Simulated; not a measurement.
# Mg2Ti2O6, PBE +U: a self-consistent calculation at fixed positions

Program: an electronic-structure code (development build), plane waves with its own PAW datasets. The cell matches entry 9003758 of the Crystallography Open Database, at 0.974 times its volume per atom.

## Input

Lengths are in Å, energies in eV and positions fractional. Keys for the starting density, mixing and convergence are left out.

```yaml
crystal:
  lattice:
    - [2.504476, 4.337878, 0.0]
    - [-2.504476, 4.337878, 0.0]
    - [-2.504476, 1.445956, 4.591378]
  atoms:
    - { symbol: Mg, position: [0.35563, 0.28874, 0.06689] }
    - { symbol: Mg, position: [0.64437, 0.71126, 0.93311] }
    - { symbol: Ti, position: [0.14496, 0.71008, 0.43488] }
    - { symbol: Ti, position: [0.85504, 0.28992, 0.56512] }
    - { symbol: O, position: [0.56231, 0.21308, 0.73923] }
    - { symbol: O, position: [0.22461, 0.82308, 0.73923] }
    - { symbol: O, position: [0.95231, 0.48538, 0.73923] }
    - { symbol: O, position: [0.43769, 0.78692, 0.26077] }
    - { symbol: O, position: [0.77539, 0.17692, 0.26077] }
    - { symbol: O, position: [0.04769, 0.51462, 0.26077] }
kpoints:
  mp_grid: { grid: [4, 5, 4], shift: [0.0, 0.5, 0.5] }
magnetization:
  spin_polarized: false
scf:
  occupations: { method: methfessel_paxton, width: 0.0237 }
hamiltonian:
  pseudopotentials: { kind: paw }
  xc: pbe
  hubbard:
    projectors: all-electron-ortho-atomic
    sites: [{ species: Ti, l: d, u_eff: 1.93 }]
    double_counting: amf
basis:
  ecutwfc: 420
```

## Result

- Free energy: -12266.1537 eV per cell, -1226.6154 eV per atom (its zero depends on the PAW datasets)
- Energy extrapolated to zero smearing: -12266.1537 eV per cell
- Valence electrons: 80
- k-points at the start of the run: 40
- Spin: not polarised

Electrons near each atom are the smooth valence density's integral over a sphere (radii in Å: Mg 1.40, Ti 1.40, O 0.95). The spheres may overlap, only waves up to 11 Å⁻¹ are summed, and the values aren't ionic charges.

| Atom | Electrons |
|---|---|
| Mg 1 | 9.69 |
| Mg 2 | 9.69 |
| Ti 3 | 12.28 |
| Ti 4 | 12.28 |
| O 5 | 5.80 |
| O 6 | 5.80 |
| O 7 | 5.80 |
| O 8 | 5.80 |
| O 9 | 5.80 |
| O 10 | 5.80 |

Eigenvalues of the Hubbard occupation matrices (for one spin):

- Ti 3 3d: 0.19 0.19 0.19 0.31 0.31
- Ti 4 3d: 0.19 0.19 0.19 0.31 0.31

Long-wave Fourier components of the smooth valence density, as its integral over the cell times exp(-iG·r), in electrons:

| h k l | d, Å | Re | Im |
|---|---|---|---|
| 0 0 1 | 4.591 | -4.01 | 0.00 |
| 1 1 0 | 4.138 | 2.90 | 0.00 |
| 0 1 1 | 4.138 | 2.90 | 0.00 |
| 1 0 0 | 4.138 | 2.90 | 0.00 |
| 1 1 1 | 3.671 | -11.0 | 0.00 |
| 0 1 0 | 3.671 | -11.0 | 0.00 |
| 1 0 -1 | 3.671 | -11.0 | 0.00 |
| 1 1 -1 | 2.697 | -21.0 | 0.00 |
| 0 1 2 | 2.697 | -21.0 | 0.00 |
| 1 0 1 | 2.697 | -21.0 | 0.00 |
| 1 2 1 | 2.505 | 14.0 | 0.00 |
| 2 1 0 | 2.505 | 14.0 | 0.00 |
| 1 -1 -1 | 2.505 | 14.0 | 0.00 |
| 1 1 2 | 2.325 | -0.69 | 0.00 |

This state isn't known to be the ground state.
